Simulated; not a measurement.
# Gd3Pd3Cd3, PBE +U: a self-consistent calculation at fixed positions

Program: an electronic-structure code (development build), plane waves with its own PAW datasets. The cell is strained, with displaced atoms. It was generated, and needn't be a real material.

## Input

Lengths are in Å, energies in eV and positions fractional. Keys for the starting density, mixing and convergence are left out.

```yaml
crystal:
  lattice:
    - [3.669407, 6.54352, -0.198098]
    - [-4.115119, 6.800852, -0.190743]
    - [-0.0038, -0.116003, 3.966765]
  atoms:
    - { symbol: Gd, position: [0.580352, 0.40569, 0.02467], spin: 7.0 }
    - { symbol: Gd, position: [0.388108, 0.996513, 0.954035], spin: 7.0 }
    - { symbol: Gd, position: [0.014969, 0.62104, 0.970434], spin: 7.0 }
    - { symbol: Pd, position: [0.004621, 0.996203, 0.957709], spin: 1.0 }
    - { symbol: Pd, position: [0.691435, 0.649422, 0.504243], spin: 1.0 }
    - { symbol: Pd, position: [0.350168, 0.352923, 0.495335], spin: 1.0 }
    - { symbol: Cd, position: [0.214736, 0.771402, 0.529471] }
    - { symbol: Cd, position: [0.740163, 0.046594, 0.556418] }
    - { symbol: Cd, position: [0.998141, 0.260127, 0.478775] }
kpoints:
  mp_grid: { grid: [3, 3, 5], shift: [0.0, 0.5, 0.0] }
magnetization:
  spin_polarized: true
scf:
  occupations: { method: fermi_dirac }
hamiltonian:
  pseudopotentials: { kind: paw }
  xc: pbe
  hubbard:
    projectors: all-electron-ortho-atomic
    sites:
      - { species: Gd, l: f, u_eff: 2.25 }
      - { species: Pd, l: d, u_eff: 3.45 }
basis:
  ecutwfc: 420
```

## Result

- Free energy: -73679.9139 eV per cell, -8186.6571 eV per atom (its zero depends on the PAW datasets)
- Energy extrapolated to zero smearing: -73679.8126 eV per cell
- Valence electrons: 168
- k-points at the start of the run: 23
- Spin: collinear
- Total spin moment of the cell: about 22.1 μB

Electrons near each atom are the smooth valence density's integral over a sphere (radii in Å: Gd 1.40, Pd 1.40, Cd 1.40). The spheres may overlap, only waves up to 11 Å⁻¹ are summed, and the values aren't ionic charges. The spin moments are the program's own, from other spheres that don't overlap.

| Atom | Electrons | Spin moment, μB |
|---|---|---|
| Gd 1 | 15.67 | 7.04 |
| Gd 2 | 15.59 | 7.07 |
| Gd 3 | 15.65 | 7.07 |
| Pd 4 | 17.67 | 0.01 |
| Pd 5 | 17.30 | -0.01 |
| Pd 6 | 17.42 | -0.01 |
| Cd 7 | 19.00 | 0.01 |
| Cd 8 | 18.97 | 0.00 |
| Cd 9 | 18.79 | 0.01 |

Long-wave Fourier components of the smooth valence density, as its integral over the cell times exp(-iG·r), in electrons:

| h k l | d, Å | Re | Im |
|---|---|---|---|
| 0 1 0 | 6.914 | 6.87 | -2.47 |
| 1 1 0 | 6.653 | 17.8 | 5.75 |
| 1 0 0 | 6.524 | 11.9 | -1.81 |
| 1 2 0 | 3.967 | 14.4 | -1.77 |
| 0 0 1 | 3.962 | -23.2 | 13.9 |
| 1 -1 0 | 3.886 | 6.03 | -6.14 |
| 2 1 0 | 3.746 | 12.1 | -8.11 |
| 1 1 -1 | 3.495 | 8.01 | -1.11 |
| 0 1 -1 | 3.477 | 13.6 | -5.98 |
| 0 2 0 | 3.457 | 5.46 | -1.95 |
| 1 0 -1 | 3.437 | 0.62 | -7.53 |
| 0 1 1 | 3.399 | 0.80 | 17.9 |
| 1 0 1 | 3.338 | 1.01 | -1.47 |
| 2 2 0 | 3.326 | -5.30 | 16.8 |

This state isn't known to be the ground state.
